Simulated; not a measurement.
# F6YCs2La, a composed functional: a self-consistent calculation at fixed positions

Program: an electronic-structure code (development build), plane waves with its own PAW datasets. The cell is a known structure type with other elements put in, at an estimated volume. It was generated, and needn't be a real material.

## Input

Lengths are in Å, energies in eV and positions fractional. Keys for the starting density, mixing and convergence are left out.

```yaml
crystal:
  lattice:
    - [0.0, 4.578583, 4.578583]
    - [4.578583, 0.0, 4.578583]
    - [4.578583, 4.578583, 0.0]
  atoms:
    - { symbol: F, position: [0.75, 0.25, 0.25] }
    - { symbol: F, position: [0.25, 0.75, 0.25] }
    - { symbol: F, position: [0.25, 0.75, 0.75] }
    - { symbol: F, position: [0.75, 0.25, 0.75] }
    - { symbol: F, position: [0.25, 0.25, 0.75] }
    - { symbol: F, position: [0.75, 0.75, 0.25] }
    - { symbol: "Y", position: [0.0, 0.0, 0.0] }
    - { symbol: Cs, position: [0.25, 0.25, 0.25] }
    - { symbol: Cs, position: [0.75, 0.75, 0.75] }
    - { symbol: La, position: [0.5, 0.5, 0.5] }
kpoints:
  mp_grid: { grid: [2, 2, 2], shift: [0, 0, 0] }
magnetization:
  spin_polarized: false
scf:
  occupations: { method: fermi_dirac, width: 0.1069 }
hamiltonian:
  pseudopotentials: { kind: paw }
  xc:
    exchange: pbe
    correlation: pbe
    exx: [{ coeff: 0.289, omega: 0.752 }, { coeff: 0.068 }]
basis:
  ecutwfc: 420
```

## Result

The hybrid ran on the mesh above. Its free energy and density were then corrected to a 4×4×4 mesh, by adding the change that a PBE run showed between the two meshes.

- Free energy: -26318.3410 eV per cell, -2631.8341 eV per atom (its zero depends on the PAW datasets)
- Valence electrons: 82
- k-points at the start of the run: 3
- Spin: not polarised

Electrons near each atom are the smooth valence density's integral over a sphere (radii in Å: F 0.96, Y 1.40, Cs 1.40, La 1.40). The spheres may overlap, only waves up to 11 Å⁻¹ are summed, and the values aren't ionic charges.

| Atom | Electrons |
|---|---|
| F 1 | 6.77 |
| F 2 | 6.77 |
| F 3 | 6.77 |
| F 4 | 6.77 |
| F 5 | 6.77 |
| F 6 | 6.77 |
| Y 7 | 8.98 |
| Cs 8 | 6.72 |
| Cs 9 | 6.72 |
| La 10 | 8.40 |

Long-wave Fourier components of the smooth valence density, as its integral over the cell times exp(-iG·r), in electrons:

| h k l | d, Å | Re | Im |
|---|---|---|---|
| 0 0 1 | 5.287 | 0.65 | 0.00 |
| 0 1 0 | 5.287 | 0.65 | 0.00 |
| 1 0 0 | 5.287 | 0.65 | 0.00 |
| 1 1 1 | 5.287 | 0.65 | 0.00 |
| 0 1 1 | 4.579 | 16.4 | 0.00 |
| 1 0 1 | 4.579 | 16.4 | 0.00 |
| 1 1 0 | 4.579 | 16.4 | 0.00 |
| 0 1 -1 | 3.237 | 5.70 | 0.00 |
| 1 0 -1 | 3.237 | 5.70 | 0.00 |
| 1 1 2 | 3.237 | 5.70 | 0.00 |
| 1 2 1 | 3.237 | 5.70 | 0.00 |
| 1 -1 0 | 3.237 | 5.70 | 0.00 |
| 2 1 1 | 3.237 | 5.70 | 0.00 |
| 0 1 2 | 2.761 | 1.30 | 0.00 |

This state isn't known to be the ground state.
